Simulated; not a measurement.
# P2S2U2, a composed functional: a self-consistent calculation at fixed positions

Program: an electronic-structure code (development build), plane waves with its own PAW datasets. The cell is a known structure type with other elements put in, at an estimated volume. It was generated, and needn't be a real material.

## Input

Lengths are in Å, energies in eV and positions fractional. Keys for the starting density, mixing and convergence are left out.

```yaml
crystal:
  lattice:
    - [3.908717, 0.0, 0.0]
    - [0.0, 3.908717, 0.0]
    - [0.0, 0.0, 8.097405]
  atoms:
    - { symbol: P, position: [0.0, 0.0, 0.0] }
    - { symbol: P, position: [0.5, 0.5, 0.0] }
    - { symbol: S, position: [0.5, 0.0, 0.6435] }
    - { symbol: S, position: [0.0, 0.5, 0.3565] }
    - { symbol: U, position: [0.5, 0.0, 0.261] }
    - { symbol: U, position: [0.0, 0.5, 0.739] }
kpoints:
  mp_grid: { grid: [5, 5, 3], shift: [0.5, 0.5, 0.0] }
magnetization:
  spin_polarized: false
scf:
  occupations: { method: fermi_dirac, width: 0.0291 }
  lower_state_search: "off"
hamiltonian:
  pseudopotentials: { kind: paw }
  xc: { exchange: { slater: 0.51, pbe: 0.49 }, correlation: lyp }
basis:
  ecutwfc: 420
```

## Result

- Free energy: -30874.9970 eV per cell, -5145.8328 eV per atom (its zero depends on the PAW datasets)
- Energy extrapolated to zero smearing: -30874.9704 eV per cell
- Valence electrons: 50
- k-points at the start of the run: 12
- Spin: not polarised

Electrons near each atom are the smooth valence density's integral over a sphere (radii in Å: P 1.39, S 1.32, U 1.40). The spheres may overlap, only waves up to 11 Å⁻¹ are summed, and the values aren't ionic charges.

| Atom | Electrons |
|---|---|
| P 1 | 4.53 |
| P 2 | 4.53 |
| S 3 | 5.37 |
| S 4 | 5.37 |
| U 5 | 10.85 |
| U 6 | 10.85 |

Long-wave Fourier components of the smooth valence density, as the integral over the cell of the density times exp(-iG·r), in electrons:

| h k l | d, Å | Re | Im |
|---|---|---|---|
| 0 0 1 | 8.097 | 0.43 | 0.00 |
| 0 0 2 | 4.049 | -12.1 | 0.00 |
| 0 1 1 | 3.520 | 0.00 | -8.48 |
| 0 1 -1 | 3.520 | 0.00 | 8.48 |
| 1 0 1 | 3.520 | 0.00 | 8.48 |
| 1 0 -1 | 3.520 | 0.00 | -8.48 |
| 0 1 2 | 2.812 | 0.00 | -3.37 |
| 0 1 -2 | 2.812 | 0.00 | 3.37 |
| 1 0 2 | 2.812 | 0.00 | 3.37 |
| 1 0 -2 | 2.812 | 0.00 | -3.37 |
| 1 1 0 | 2.764 | -10.8 | 0.00 |
| 1 -1 0 | 2.764 | -10.8 | 0.00 |
| 0 0 3 | 2.699 | 8.21 | 0.00 |
| 1 1 1 | 2.616 | 5.52 | 0.00 |

This state isn't known to be the ground state.
